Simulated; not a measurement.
# Ta2O6SrLi2, r2SCAN: a self-consistent calculation at fixed positions

Program: an electronic-structure code (development build), plane waves with its own PAW datasets. The cell is a crystal's, with a point defect. It was generated, and needn't be a real material.

## Input

Lengths are in Å, energies in eV and positions fractional. Keys for the starting density, mixing and convergence are left out.

```yaml
crystal:
  lattice:
    - [-0.038065, 3.988123, 0.004196]
    - [3.96935, -0.038065, 0.010795]
    - [1.940772, 1.965361, -9.196159]
  atoms:
    - { symbol: Ta, position: [0.365656, 0.37309, 0.222351] }
    - { symbol: Ta, position: [0.617548, 0.63451, 0.766949] }
    - { symbol: O, position: [0.265165, 0.264169, 0.439539] }
    - { symbol: O, position: [0.7057, 0.757315, 0.557202] }
    - { symbol: O, position: [0.613865, 0.103756, 0.798454] }
    - { symbol: O, position: [0.113841, 0.602231, 0.793427] }
    - { symbol: O, position: [0.374048, 0.894112, 0.203228] }
    - { symbol: O, position: [0.886346, 0.387793, 0.201753] }
    - { symbol: Sr, position: [0.008554, 0.015701, 0.988389] }
    - { symbol: Li, position: [0.791845, 0.267289, 0.491555] }
    - { symbol: Li, position: [0.255752, 0.737694, 0.503345] }
kpoints:
  mp_grid: { grid: [5, 5, 2], shift: [0.0, 0.5, 0.0] }
magnetization:
  spin_polarized: false
scf:
  occupations: { method: gaussian, width: 0.0967 }
  lower_state_search: "off"
hamiltonian:
  pseudopotentials: { kind: paw }
  xc: r2scan
basis:
  ecutwfc: 500
```

## Result

- Free energy: -27279.4283 eV per cell, -2479.9480 eV per atom (its zero depends on the PAW datasets)
- Energy extrapolated to zero smearing: -27279.4213 eV per cell
- Valence electrons: 78
- k-points at the start of the run: 26
- Spin: not polarised

Electrons near each atom are the smooth valence density's integral over a sphere (radii in Å: Ta 1.40, O 0.95, Sr 1.40, Li 1.40). The spheres may overlap, only waves up to 11 Å⁻¹ are summed, and the values aren't ionic charges.

| Atom | Electrons |
|---|---|
| Ta 1 | 11.59 |
| Ta 2 | 11.67 |
| O 3 | 5.72 |
| O 4 | 5.74 |
| O 5 | 5.81 |
| O 6 | 5.80 |
| O 7 | 5.80 |
| O 8 | 5.79 |
| Sr 9 | 8.08 |
| Li 10 | 3.37 |
| Li 11 | 3.21 |

Long-wave Fourier components of the smooth valence density, as its integral over the cell times exp(-iG·r), in electrons:

| h k l | d, Å | Re | Im |
|---|---|---|---|
| 0 0 1 | 9.204 | 2.56 | 0.58 |
| 0 0 2 | 4.602 | -16.0 | -0.03 |
| 1 0 0 | 3.899 | -6.77 | -1.51 |
| 1 0 1 | 3.895 | -9.64 | -1.34 |
| 0 1 0 | 3.884 | -5.73 | -0.51 |
| 0 1 1 | 3.875 | -10.8 | -0.44 |
| 1 0 -1 | 3.347 | 18.5 | 0.32 |
| 0 1 -1 | 3.341 | 18.4 | -1.66 |
| 1 0 2 | 3.340 | 16.5 | 1.82 |
| 0 1 2 | 3.324 | 17.8 | 0.40 |
| 0 0 3 | 3.068 | -22.6 | -0.04 |
| 1 -1 0 | 2.840 | 4.06 | 3.03 |
| 1 1 1 | 2.786 | 3.91 | 0.50 |
| 1 -1 1 | 2.716 | -5.28 | -1.25 |

This state isn't known to be the ground state.
